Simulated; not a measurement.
# TaF3, a composed functional: a self-consistent calculation at fixed positions

Program: an electronic-structure code (development build), plane waves with its own PAW datasets. The system is an isolated atom, molecule or cluster in a periodic box.

## Input

Lengths are in Å, energies in eV and positions fractional. Keys for the starting density, mixing and convergence are left out.

```yaml
crystal:
  lattice:
    - [12.722383, 0.0, 0.0]
    - [0.0, 12.722383, 0.0]
    - [0.0, 0.0, 12.722383]
  atoms:
    - { symbol: Ta, position: [0.5, 0.5, 0.5] }
    - { symbol: F, position: [0.648604471, 0.5, 0.561049215] }
    - { symbol: F, position: [0.425697765, 0.628695247, 0.561049215] }
    - { symbol: F, position: [0.425697765, 0.371304753, 0.561049215] }
kpoints:
  mp_grid: { grid: [1, 1, 1], shift: [0.0, 0.0, 0.0] }
magnetization:
  spin_polarized: false
scf:
  occupations: { method: fermi_dirac, width: 0.0104 }
  lower_state_search: "off"
hamiltonian:
  pseudopotentials: { kind: paw }
  xc: { exchange: r2scan, correlation: pbesol }
basis:
  ecutwfc: 500
```

## Result

- Free energy: -12388.2883 eV per cell, -3097.0721 eV per atom (its zero depends on the PAW datasets)
- Energy extrapolated to zero smearing: -12388.2883 eV per cell
- Valence electrons: 34
- k-points at the start of the run: 1
- Spin: not polarised

Electrons near each atom are the smooth valence density's integral over a sphere (radii in Å: Ta 1.40, F 0.96). The spheres may overlap, only waves up to 11 Å⁻¹ are summed, and the values aren't ionic charges.

| Atom | Electrons |
|---|---|
| Ta 1 | 10.81 |
| F 2 | 6.67 |
| F 3 | 6.67 |
| F 4 | 6.67 |

Long-wave Fourier components of the smooth valence density, as its integral over the cell times exp(-iG·r), in electrons:

| h k l | d, Å | Re | Im |
|---|---|---|---|
| 0 0 1 | 12.722 | -31.5 | 7.92 |
| 0 1 0 | 12.722 | -28.7 | 0.00 |
| 1 0 0 | 12.722 | -28.7 | -0.70 |
| 0 1 1 | 8.996 | 26.6 | -6.16 |
| 0 1 -1 | 8.996 | 26.6 | 6.16 |
| 1 0 1 | 8.996 | 26.9 | -5.53 |
| 1 0 -1 | 8.996 | 26.4 | 6.79 |
| 1 1 0 | 8.996 | 24.1 | -1.30 |
| 1 -1 0 | 8.996 | 24.1 | -1.30 |
| 1 1 1 | 7.345 | -22.0 | 5.81 |
| 1 1 -1 | 7.345 | -22.9 | -3.44 |
| 1 -1 1 | 7.345 | -22.0 | 5.81 |
| 1 -1 -1 | 7.345 | -22.9 | -3.44 |
| 0 0 2 | 6.361 | 24.7 | -14.1 |

This state isn't known to be the ground state.
